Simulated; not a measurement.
# Sr, PBE: a self-consistent calculation at fixed positions

Program: an electronic-structure code (development build), plane waves with its own PAW datasets. The system is an isolated atom, molecule or cluster in a periodic box.

## Input

Lengths are in Å, energies in eV and positions fractional. Keys for the starting density, mixing and convergence are left out.

```yaml
crystal:
  lattice:
    - [11.166496, 0.0, 0.0]
    - [0.0, 9.141868, 0.0]
    - [0.0, 0.0, 10.609688]
  atoms:
    - { symbol: Sr, position: [0.09652, 0.652122, 0.611481] }
kpoints:
  mp_grid: { grid: [1, 1, 1], shift: [0.0, 0.0, 0.0] }
magnetization:
  spin_polarized: false
scf:
  occupations: { method: fermi_dirac }
  lower_state_search: "off"
hamiltonian:
  pseudopotentials: { kind: paw }
  xc: pbe
basis:
  ecutwfc: 420
```

## Result

- Free energy: -3542.6704 eV per cell, -3542.6704 eV per atom (its zero depends on the PAW datasets)
- Energy extrapolated to zero smearing: -3542.6703 eV per cell
- Valence electrons: 10
- k-points at the start of the run: 1
- Spin: not polarised

Electrons near each atom are the smooth valence density's integral over a sphere (radii in Å: Sr 1.40). The spheres may overlap, only waves up to 11 Å⁻¹ are summed, and the values aren't ionic charges.

| Atom | Electrons |
|---|---|
| Sr 1 | 7.87 |

Long-wave Fourier components of the smooth valence density, as its integral over the cell times exp(-iG·r), in electrons:

| h k l | d, Å | Re | Im |
|---|---|---|---|
| 1 0 0 | 11.166 | 7.51 | -5.21 |
| 0 0 1 | 10.610 | -6.92 | 5.84 |
| 0 1 0 | 9.142 | -5.05 | 7.14 |
| 1 0 1 | 7.691 | -2.18 | 8.09 |
| 1 0 -1 | 7.691 | -8.33 | -0.79 |
| 1 1 0 | 7.074 | -0.07 | 8.12 |
| 1 -1 0 | 7.074 | -7.63 | -2.78 |
| 0 1 1 | 6.926 | -0.69 | -8.03 |
| 0 1 -1 | 6.926 | 7.80 | -2.03 |
| 1 1 1 | 5.886 | -4.81 | -5.81 |
| 1 1 -1 | 5.886 | 4.91 | -5.72 |
| 1 -1 1 | 5.886 | 7.08 | -2.59 |
| 1 -1 -1 | 5.886 | 3.75 | 6.54 |
| 2 0 0 | 5.583 | 2.58 | -6.91 |

This state isn't known to be the ground state.
